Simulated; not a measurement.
# Bi4O10As2, r2SCAN: a self-consistent calculation at fixed positions

Program: an electronic-structure code (development build), plane waves with its own PAW datasets. The cell is a known structure type with other elements put in, then strained and with its atoms displaced. It was generated, and needn't be a real material.

## Input

Lengths are in Å, energies in eV and positions fractional. Keys for the starting density, mixing and convergence are left out.

```yaml
crystal:
  lattice:
    - [0.003189, 5.552898, -0.010726]
    - [7.90765, -2.771901, 0.031149]
    - [-0.017696, 0.010498, -5.410613]
  atoms:
    - { symbol: Bi, position: [0.395862, 0.346857, 0.755471] }
    - { symbol: Bi, position: [0.623193, 0.665468, 0.233902] }
    - { symbol: Bi, position: [0.031614, 0.650045, 0.764716] }
    - { symbol: Bi, position: [0.959785, 0.336114, 0.240732] }
    - { symbol: O, position: [0.564208, 0.995333, 0.459027] }
    - { symbol: O, position: [0.414973, 0.991025, 0.964523] }
    - { symbol: O, position: [0.255619, 0.18358, 0.337952] }
    - { symbol: O, position: [0.748641, 0.807076, 0.840877] }
    - { symbol: O, position: [0.076444, 0.818746, 0.33548] }
    - { symbol: O, position: [0.92165, 0.184649, 0.821783] }
    - { symbol: As, position: [0.696987, 0.004557, 0.800517] }
    - { symbol: As, position: [0.310576, 0.992749, 0.281038] }
    - { symbol: O, position: [0.733607, 0.500834, 0.534583] }
    - { symbol: O, position: [0.275849, 0.502788, 0.026249] }
    - { symbol: O, position: [0.224342, 0.488792, 0.509478] }
    - { symbol: O, position: [0.765648, 0.501212, 0.025565] }
kpoints:
  mp_grid: { grid: [4, 3, 4], shift: [0.5, 0.5, 0.5] }
magnetization:
  spin_polarized: false
scf:
  occupations: { method: fermi_dirac }
  lower_state_search: "off"
hamiltonian:
  pseudopotentials: { kind: paw }
  xc: r2scan
basis:
  ecutwfc: 500
```

## Result

- Free energy: -65051.3931 eV per cell, -4065.7121 eV per atom (its zero depends on the PAW datasets)
- Energy extrapolated to zero smearing: -65051.3782 eV per cell
- Valence electrons: 150
- k-points at the start of the run: 24
- Spin: not polarised

Electrons near each atom are the smooth valence density's integral over a sphere (radii in Å: Bi 1.40, O 0.95, As 1.40). The spheres may overlap, only waves up to 11 Å⁻¹ are summed, and the values aren't ionic charges.

| Atom | Electrons |
|---|---|
| Bi 1 | 12.68 |
| Bi 2 | 12.69 |
| Bi 3 | 12.76 |
| Bi 4 | 12.68 |
| O 5 | 5.81 |
| O 6 | 5.83 |
| O 7 | 5.73 |
| O 8 | 5.73 |
| O 9 | 5.85 |
| O 10 | 5.86 |
| As 11 | 16.00 |
| As 12 | 16.48 |
| O 13 | 5.73 |
| O 14 | 5.75 |
| O 15 | 5.72 |
| O 16 | 5.79 |

Long-wave Fourier components of the smooth valence density, as its integral over the cell times exp(-iG·r), in electrons:

| h k l | d, Å | Re | Im |
|---|---|---|---|
| 0 1 0 | 7.909 | -3.80 | 0.51 |
| 0 0 1 | 5.410 | 4.44 | -0.58 |
| 1 0 0 | 5.241 | -4.05 | 1.38 |
| 1 -1 0 | 5.237 | -4.33 | -0.51 |
| 0 1 -1 | 4.479 | -1.73 | 3.93 |
| 0 1 1 | 4.452 | 0.67 | -0.04 |
| 0 2 0 | 3.955 | 23.1 | 1.35 |
| 1 1 0 | 3.826 | -27.2 | -1.34 |
| 1 -2 0 | 3.821 | -30.1 | -0.07 |
| 1 -1 1 | 3.774 | -11.5 | 8.14 |
| 1 0 1 | 3.767 | -16.3 | 9.35 |
| 1 0 -1 | 3.762 | 15.3 | 8.55 |
| 1 -1 -1 | 3.752 | 12.0 | 6.87 |
| 0 2 -1 | 3.203 | -2.03 | -2.81 |

This state isn't known to be the ground state.
